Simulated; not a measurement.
# Sn8Ru2Li2, PBE: a self-consistent calculation at fixed positions

Program: an electronic-structure code (development build), plane waves with its own PAW datasets. The cell is a slab in vacuum. It was generated, and needn't be a real material.

## Input

Lengths are in Å, energies in eV and positions fractional. Keys for the starting density, mixing and convergence are left out.

```yaml
crystal:
  lattice:
    - [6.838849, 0.0, 0.0]
    - [3.291086, 6.653182, 0.0]
    - [0.0, 0.0, 18.218096]
  atoms:
    - { symbol: Sn, position: [0.136907, 0.539027, 0.211592] }
    - { symbol: Sn, position: [0.844689, 0.757012, 0.035878] }
    - { symbol: Sn, position: [0.393562, 0.611202, 0.110171] }
    - { symbol: Sn, position: [0.700234, 0.399968, 0.257919] }
    - { symbol: Sn, position: [0.64558, 0.193449, 0.13043] }
    - { symbol: Sn, position: [0.939266, 0.880814, 0.290968] }
    - { symbol: Sn, position: [0.190032, 0.326956, 0.032528] }
    - { symbol: Sn, position: [0.176596, 0.07139, 0.193212] }
    - { symbol: Ru, position: [0.902349, 0.372089, 0.103263] }
    - { symbol: Ru, position: [0.4576, 0.180359, 0.260598] }
    - { symbol: Li, position: [0.061074, 0.056601, 0.03511] }
    - { symbol: Li, position: [0.610999, 0.805898, 0.203054] }
kpoints:
  mp_grid: { grid: [3, 3, 1], shift: [0.0, 0.0, 0.0] }
magnetization:
  spin_polarized: false
scf:
  occupations: { method: fermi_dirac }
  lower_state_search: "off"
hamiltonian:
  pseudopotentials: { kind: paw }
  xc: pbe
basis:
  ecutwfc: 420
```

## Result

- Free energy: -60355.2990 eV per cell, -5029.6083 eV per atom (its zero depends on the PAW datasets)
- Energy extrapolated to zero smearing: -60355.1466 eV per cell
- Valence electrons: 150
- k-points at the start of the run: 5
- Spin: not polarised

Electrons near each atom are the smooth valence density's integral over a sphere (radii in Å: Sn 1.40, Ru 1.40, Li 1.40). The spheres may overlap, only waves up to 11 Å⁻¹ are summed, and the values aren't ionic charges.

| Atom | Electrons |
|---|---|
| Sn 1 | 12.29 |
| Sn 2 | 12.06 |
| Sn 3 | 12.23 |
| Sn 4 | 12.15 |
| Sn 5 | 12.31 |
| Sn 6 | 12.15 |
| Sn 7 | 12.50 |
| Sn 8 | 12.24 |
| Ru 9 | 15.34 |
| Ru 10 | 14.98 |
| Li 11 | 2.76 |
| Li 12 | 2.67 |

Long-wave Fourier components of the smooth valence density, as its integral over the cell times exp(-iG·r), in electrons:

| h k l | d, Å | Re | Im |
|---|---|---|---|
| 0 0 1 | 18.218 | 65.9 | -107 |
| 0 0 2 | 9.109 | -31.2 | -58.8 |
| 0 1 0 | 6.653 | -12.7 | -25.3 |
| 0 1 1 | 6.250 | -36.6 | -6.09 |
| 0 1 -1 | 6.250 | 5.13 | -15.6 |
| 1 0 0 | 6.130 | 13.3 | 1.98 |
| 0 0 3 | 6.073 | -6.74 | 3.37 |
| 1 1 0 | 6.035 | -5.23 | 14.6 |
| 1 0 1 | 5.810 | 12.8 | -4.53 |
| 1 0 -1 | 5.810 | 9.83 | 0.96 |
| 1 1 1 | 5.728 | 1.86 | -7.96 |
| 1 1 -1 | 5.728 | -22.3 | 2.08 |
| 0 1 2 | 5.373 | -24.0 | 27.6 |
| 0 1 -2 | 5.373 | 5.25 | -5.37 |

This state isn't known to be the ground state.
